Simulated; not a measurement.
# Y2Mn2O6, r2SCAN: a self-consistent calculation at fixed positions

Program: an electronic-structure code (development build), plane waves with its own PAW datasets. The cell is strained, with displaced atoms. It was generated, and needn't be a real material.

## Input

Lengths are in Å, energies in eV and positions fractional. Keys for the starting density, mixing and convergence are left out.

```yaml
crystal:
  lattice:
    - [1.849636, 3.205547, -0.000382]
    - [-3.702305, 0.001745, 0.001471]
    - [-0.0046, 0.001277, 11.567892]
  atoms:
    - { symbol: "Y", position: [0.979505, 0.008899, 0.00349] }
    - { symbol: "Y", position: [0.989992, 0.955753, 0.500011] }
    - { symbol: Mn, position: [0.702455, 0.37846, 0.271906] }
    - { symbol: Mn, position: [0.321489, 0.694695, 0.754615] }
    - { symbol: O, position: [0.025396, 0.014888, 0.250539] }
    - { symbol: O, position: [0.019121, 0.04189, 0.736064] }
    - { symbol: O, position: [0.6388, 0.327694, 0.092459] }
    - { symbol: O, position: [0.327274, 0.661956, 0.579785] }
    - { symbol: O, position: [0.659732, 0.337386, 0.422514] }
    - { symbol: O, position: [0.348658, 0.663238, 0.915623] }
kpoints:
  mp_grid: { grid: [6, 6, 2], shift: [0.0, 0.0, 0.0] }
magnetization:
  spin_polarized: false
scf:
  occupations: { method: fermi_dirac, width: 0.0402 }
  lower_state_search: "off"
hamiltonian:
  pseudopotentials: { kind: paw }
  xc: r2scan
basis:
  ecutwfc: 500
```

## Result

- Free energy: -18945.3537 eV per cell, -1894.5354 eV per atom (its zero depends on the PAW datasets)
- Energy extrapolated to zero smearing: -18945.3455 eV per cell
- Valence electrons: 88
- k-points at the start of the run: 40
- Spin: not polarised

Electrons near each atom are the smooth valence density's integral over a sphere (radii in Å: Y 1.40, Mn 1.40, O 0.95). The spheres may overlap, only waves up to 11 Å⁻¹ are summed, and the values aren't ionic charges.

| Atom | Electrons |
|---|---|
| Y 1 | 8.79 |
| Y 2 | 8.92 |
| Mn 3 | 14.83 |
| Mn 4 | 14.56 |
| O 5 | 5.56 |
| O 6 | 5.56 |
| O 7 | 5.69 |
| O 8 | 5.74 |
| O 9 | 5.83 |
| O 10 | 5.75 |

Long-wave Fourier components of the smooth valence density, as its integral over the cell times exp(-iG·r), in electrons:

| h k l | d, Å | Re | Im |
|---|---|---|---|
| 0 0 1 | 11.568 | -2.47 | -0.30 |
| 0 0 2 | 5.784 | -8.76 | 2.48 |
| 0 0 3 | 3.856 | 3.08 | -1.06 |
| 0 1 0 | 3.208 | -0.76 | 2.09 |
| 1 0 0 | 3.206 | 2.13 | -0.09 |
| 1 -1 0 | 3.205 | -0.02 | -1.90 |
| 0 1 1 | 3.092 | -23.2 | 3.20 |
| 0 1 -1 | 3.090 | 25.3 | -4.00 |
| 1 0 1 | 3.090 | 25.9 | -2.55 |
| 1 0 -1 | 3.090 | -27.8 | -0.15 |
| 1 -1 -1 | 3.089 | 26.9 | 6.81 |
| 1 -1 1 | 3.088 | -25.2 | 0.84 |
| 0 0 4 | 2.892 | 28.2 | -4.77 |
| 0 1 2 | 2.806 | 7.46 | -2.96 |

This state isn't known to be the ground state.
